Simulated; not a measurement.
# Bi4La2Au2, r2SCAN: a self-consistent calculation at fixed positions

Program: an electronic-structure code (development build), plane waves with its own PAW datasets. The cell is a known structure type with other elements put in, at an estimated volume, with no exact symmetry. It was generated, and needn't be a real material.

## Input

Lengths are in Å, energies in eV and positions fractional. Keys for the starting density, mixing and convergence are left out.

```yaml
crystal:
  lattice:
    - [4.57834082, -0.0186399, -0.02104282]
    - [-0.0186399, 4.53478025, 0.05616454]
    - [-0.04522504, 0.12071265, 9.48955412]
  atoms:
    - { symbol: Bi, position: [0.259826, 0.249811, 0.831621] }
    - { symbol: Bi, position: [0.769027, 0.761842, 0.176867] }
    - { symbol: La, position: [0.752206, 0.756406, 0.763041] }
    - { symbol: La, position: [0.240936, 0.255992, 0.232471] }
    - { symbol: Bi, position: [0.743277, 0.249679, 0.481443] }
    - { symbol: Bi, position: [0.25242, 0.750365, 0.502678] }
    - { symbol: Au, position: [0.728378, 0.24993, 0.015029] }
    - { symbol: Au, position: [0.223259, 0.773386, 0.994331] }
kpoints:
  mp_grid: { grid: [4, 4, 2], shift: [0.5, 0.5, 0.0] }
magnetization:
  spin_polarized: false
scf:
  occupations: { method: fermi_dirac }
  lower_state_search: "off"
hamiltonian:
  pseudopotentials: { kind: paw }
  xc: r2scan
basis:
  ecutwfc: 500
```

## Result

- Free energy: -88504.8188 eV per cell, -11063.1024 eV per atom (its zero depends on the PAW datasets)
- Energy extrapolated to zero smearing: -88504.7844 eV per cell
- Valence electrons: 120
- k-points at the start of the run: 16
- Spin: not polarised

Electrons near each atom are the smooth valence density's integral over a sphere (radii in Å: Bi 1.40, La 1.40, Au 1.40). The spheres may overlap, only waves up to 11 Å⁻¹ are summed, and the values aren't ionic charges.

| Atom | Electrons |
|---|---|
| Bi 1 | 13.10 |
| Bi 2 | 13.11 |
| La 3 | 8.26 |
| La 4 | 8.33 |
| Bi 5 | 12.95 |
| Bi 6 | 12.95 |
| Au 7 | 18.10 |
| Au 8 | 18.11 |

Long-wave Fourier components of the smooth valence density, as its integral over the cell times exp(-iG·r), in electrons:

| h k l | d, Å | Re | Im |
|---|---|---|---|
| 0 0 1 | 9.487 | 23.0 | -2.77 |
| 0 0 2 | 4.744 | 26.5 | 0.70 |
| 1 0 0 | 4.578 | 0.98 | -0.02 |
| 0 1 0 | 4.534 | 3.13 | -0.24 |
| 1 0 -1 | 4.138 | -8.04 | 1.03 |
| 0 1 1 | 4.131 | 5.34 | -0.98 |
| 1 0 1 | 4.108 | 10.7 | -2.20 |
| 0 1 -1 | 4.051 | -0.56 | -0.70 |
| 0 1 2 | 3.319 | 13.1 | -0.81 |
| 1 0 -2 | 3.309 | -14.3 | -0.22 |
| 1 0 2 | 3.279 | 12.7 | -2.04 |
| 0 1 -2 | 3.237 | -9.87 | -0.17 |
| 1 -1 0 | 3.234 | -15.5 | -6.20 |
| 1 1 0 | 3.208 | 16.2 | 4.49 |

This state isn't known to be the ground state.
